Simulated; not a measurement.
# Ge2Rh2Tb, PBE: a self-consistent calculation at fixed positions

Program: an electronic-structure code (development build), plane waves with its own PAW datasets. The cell matches entry 1538021 of the Crystallography Open Database, at 1.026 times its volume per atom.

## Input

Lengths are in Å, energies in eV and positions fractional. Keys for the starting density, mixing and convergence are left out.

```yaml
crystal:
  lattice:
    - [-2.07652502, 2.07652502, 5.18374871]
    - [2.07652502, -2.07652502, 5.18374871]
    - [2.07652502, 2.07652502, -5.18374871]
  atoms:
    - { symbol: Ge, position: [0.38, 0.38, 0.0] }
    - { symbol: Ge, position: [0.62, 0.62, 0.0] }
    - { symbol: Rh, position: [0.75, 0.25, 0.5] }
    - { symbol: Rh, position: [0.25, 0.75, 0.5] }
    - { symbol: Tb, position: [0.0, 0.0, 0.0] }
kpoints:
  mp_grid: { grid: [5, 5, 6], shift: [0.0, 0.0, 0.5] }
magnetization:
  spin_polarized: true
scf:
  occupations: { method: fermi_dirac, width: 0.0188 }
hamiltonian:
  pseudopotentials: { kind: paw }
  xc: pbe
basis:
  ecutwfc: 420
```

## Result

- Free energy: -31343.8129 eV per cell, -6268.7626 eV per atom (its zero depends on the PAW datasets)
- Energy extrapolated to zero smearing: -31343.8099 eV per cell
- Valence electrons: 81
- k-points at the start of the run: 75 (the crystal's symmetry wasn't imposed)
- Spin: collinear
- Total spin moment of the cell: about 6.0 μB

Electrons near each atom are the smooth valence density's integral over a sphere (radii in Å: Ge 1.40, Rh 1.40, Tb 1.40). The spheres may overlap, only waves up to 11 Å⁻¹ are summed, and the values aren't ionic charges. The spin moments are the program's own, from other spheres that don't overlap.

| Atom | Electrons | Spin moment, μB |
|---|---|---|
| Ge 1 | 13.40 | 0.00 |
| Ge 2 | 13.40 | 0.00 |
| Rh 3 | 16.45 | 0.02 |
| Rh 4 | 16.45 | 0.02 |
| Tb 5 | 16.73 | 5.83 |

Long-wave Fourier components of the smooth valence density, as its integral over the cell times exp(-iG·r), in electrons:

| h k l | d, Å | Re | Im |
|---|---|---|---|
| 1 1 -1 | 5.184 | -11.8 | 0.00 |
| 0 1 0 | 3.855 | -2.37 | 0.00 |
| 0 1 -1 | 3.855 | -2.37 | 0.00 |
| 1 0 0 | 3.855 | -2.37 | 0.00 |
| 1 0 -1 | 3.855 | -2.37 | 0.00 |
| 0 0 1 | 2.937 | 9.33 | 0.00 |
| 1 -1 0 | 2.937 | 9.33 | 0.00 |
| 1 2 -2 | 2.656 | 21.8 | 0.00 |
| 1 2 -1 | 2.656 | 21.8 | 0.00 |
| 2 1 -2 | 2.656 | 21.8 | 0.00 |
| 2 1 -1 | 2.656 | 21.8 | 0.00 |
| 2 2 -2 | 2.592 | 11.1 | 0.00 |
| 0 2 -1 | 2.555 | 29.5 | 0.00 |
| 1 1 0 | 2.555 | 29.4 | 0.00 |

This state isn't known to be the ground state. An open f shell has many self-consistent states, and a run often ends in a higher one.
